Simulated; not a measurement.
# F12Bi2Ag, PBE: a self-consistent calculation at fixed positions

Program: an electronic-structure code (development build), plane waves with its own PAW datasets. The cell is a slab in vacuum. It was generated, and needn't be a real material.

## Input

Lengths are in Å, energies in eV and positions fractional. Keys for the starting density, mixing and convergence are left out.

```yaml
crystal:
  lattice:
    - [5.371772, 0.0, 0.0]
    - [2.694558, 11.310534, 0.0]
    - [0.0, 0.0, 19.45481332]
  atoms:
    - { symbol: F, position: [0.192228, 0.103098, 0.47812382] }
    - { symbol: F, position: [0.525126, 0.652449, 0.48941698] }
    - { symbol: F, position: [0.837437, 0.02221, 0.5816621] }
    - { symbol: F, position: [0.56573, 0.441267, 0.58901363] }
    - { symbol: F, position: [0.424369, 0.893235, 0.55955688] }
    - { symbol: F, position: [0.294337, 0.85547, 0.41098638] }
    - { symbol: F, position: [0.591855, 0.208237, 0.51270692] }
    - { symbol: F, position: [0.131415, 0.549364, 0.46102448] }
    - { symbol: Bi, position: [0.527141, 0.0393, 0.52472825] }
    - { symbol: Bi, position: [0.190856, 0.706036, 0.44373101] }
    - { symbol: F, position: [0.649288, 0.398206, 0.41569915] }
    - { symbol: F, position: [0.073949, 0.345796, 0.55672016] }
    - { symbol: F, position: [0.727067, 0.982707, 0.45101962] }
    - { symbol: F, position: [0.001555, 0.765703, 0.53270512] }
    - { symbol: Ag, position: [0.369805, 0.373517, 0.48536639] }
kpoints:
  mp_grid: { grid: [4, 2, 1], shift: [0.0, 0.5, 0.0] }
magnetization:
  spin_polarized: false
scf:
  occupations: { method: fermi_dirac }
hamiltonian:
  pseudopotentials: { kind: paw }
  xc: pbe
basis:
  ecutwfc: 420
efield:
  axis: 3
  dipole_correction: true
```

## Result

- Free energy: -42070.1143 eV per cell, -2804.6743 eV per atom (its zero depends on the PAW datasets)
- Energy extrapolated to zero smearing: -42069.9485 eV per cell
- Valence electrons: 133
- k-points at the start of the run: 4
- Spin: not polarised

Electrons near each atom are the smooth valence density's integral over a sphere (radii in Å: F 0.96, Bi 1.40, Ag 1.40). The spheres may overlap, only waves up to 11 Å⁻¹ are summed, and the values aren't ionic charges.

| Atom | Electrons |
|---|---|
| F 1 | 6.63 |
| F 2 | 6.68 |
| F 3 | 6.64 |
| F 4 | 6.39 |
| F 5 | 6.61 |
| F 6 | 6.64 |
| F 7 | 6.67 |
| F 8 | 6.71 |
| Bi 9 | 13.38 |
| Bi 10 | 13.10 |
| F 11 | 6.54 |
| F 12 | 6.47 |
| F 13 | 6.78 |
| F 14 | 6.64 |
| Ag 15 | 17.76 |

Long-wave Fourier components of the smooth valence density, as the integral over the cell of the density times exp(-iG·r), in electrons:

| h k l | d, Å | Re | Im |
|---|---|---|---|
| 0 0 1 | 19.455 | -125 | -2.76 |
| 0 1 0 | 11.310 | 1.69 | -1.94 |
| 0 1 1 | 9.778 | 4.77 | 7.27 |
| 0 1 -1 | 9.778 | -8.09 | -2.15 |
| 0 0 2 | 9.727 | 102 | 5.00 |
| 0 1 2 | 7.375 | -9.51 | -13.2 |
| 0 1 -2 | 7.375 | 12.5 | 4.73 |
| 0 0 3 | 6.485 | -71.7 | -6.41 |
| 0 2 0 | 5.655 | 9.75 | 15.8 |
| 0 1 3 | 5.626 | 11.5 | 18.9 |
| 0 1 -3 | 5.626 | -13.6 | -5.83 |
| 0 2 1 | 5.431 | -9.18 | -7.99 |
| 0 2 -1 | 5.431 | -7.47 | -18.2 |
| 1 1 0 | 5.227 | 9.98 | 28.5 |

This state isn't known to be the ground state.
